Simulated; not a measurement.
# I2Se4Sb2Mn2, PBE: a self-consistent calculation at fixed positions

Program: an electronic-structure code (development build), plane waves with its own PAW datasets. The cell is a crystal's, with a point defect. It was generated, and needn't be a real material.

## Input

Lengths are in Å, energies in eV and positions fractional. Keys for the starting density, mixing and convergence are left out.

```yaml
crystal:
  lattice:
    - [-0.043812, 4.057778, -0.020668]
    - [6.770764, -2.101182, 0.074604]
    - [0.129476, 0.049303, -10.104599]
  atoms:
    - { symbol: I, position: [0.356478, 0.729552, 0.920463] }
    - { symbol: I, position: [0.639071, 0.270675, 0.081924] }
    - { symbol: Se, position: [0.280508, 0.585056, 0.31576] }
    - { symbol: Sb, position: [0.711085, 0.410341, 0.688566] }
    - { symbol: Se, position: [0.122674, 0.174993, 0.733681] }
    - { symbol: Sb, position: [0.963259, 0.841203, 0.264709] }
    - { symbol: Se, position: [0.339944, 0.727908, 0.557361] }
    - { symbol: Se, position: [0.673551, 0.285553, 0.453664] }
    - { symbol: Mn, position: [0.99197, 0.982193, 0.490955] }
    - { symbol: Mn, position: [0.008275, 0.999284, 0.993916] }
kpoints:
  mp_grid: { grid: [5, 3, 2], shift: [0.5, 0.0, 0.5] }
magnetization:
  spin_polarized: false
scf:
  occupations: { method: fermi_dirac }
  lower_state_search: "off"
hamiltonian:
  pseudopotentials: { kind: paw }
  xc: pbe
basis:
  ecutwfc: 420
```

## Result

- Free energy: -57666.3731 eV per cell, -5766.6373 eV per atom (its zero depends on the PAW datasets)
- Energy extrapolated to zero smearing: -57666.1346 eV per cell
- Valence electrons: 158
- k-points at the start of the run: 15
- Spin: not polarised

Electrons near each atom are the smooth valence density's integral over a sphere (radii in Å: I 1.40, Se 1.40, Sb 1.40, Mn 1.40). The spheres may overlap, only waves up to 11 Å⁻¹ are summed, and the values aren't ionic charges.

| Atom | Electrons |
|---|---|
| I 1 | 15.04 |
| I 2 | 15.04 |
| Se 3 | 14.89 |
| Sb 4 | 13.08 |
| Se 5 | 15.03 |
| Sb 6 | 13.08 |
| Se 7 | 14.81 |
| Se 8 | 14.92 |
| Mn 9 | 14.14 |
| Mn 10 | 14.00 |

Long-wave Fourier components of the smooth valence density, as its integral over the cell times exp(-iG·r), in electrons:

| h k l | d, Å | Re | Im |
|---|---|---|---|
| 0 0 1 | 10.105 | -15.3 | 0.73 |
| 0 1 0 | 6.748 | 8.45 | 0.25 |
| 0 1 1 | 5.621 | 22.2 | -0.31 |
| 0 1 -1 | 5.603 | -3.83 | -2.18 |
| 0 0 2 | 5.053 | 19.1 | 1.91 |
| 0 1 2 | 4.051 | 2.22 | 2.89 |
| 0 1 -2 | 4.038 | 39.7 | 2.48 |
| 1 -1 0 | 3.909 | -0.12 | -3.36 |
| 1 0 0 | 3.862 | 10.2 | -7.90 |
| 1 -1 1 | 3.656 | -0.55 | 3.44 |
| 1 -1 -1 | 3.635 | 9.19 | -4.56 |
| 1 0 1 | 3.620 | 4.81 | -2.53 |
| 1 0 -1 | 3.595 | -7.72 | 1.56 |
| 0 2 0 | 3.374 | -22.4 | 2.48 |

This state isn't known to be the ground state.
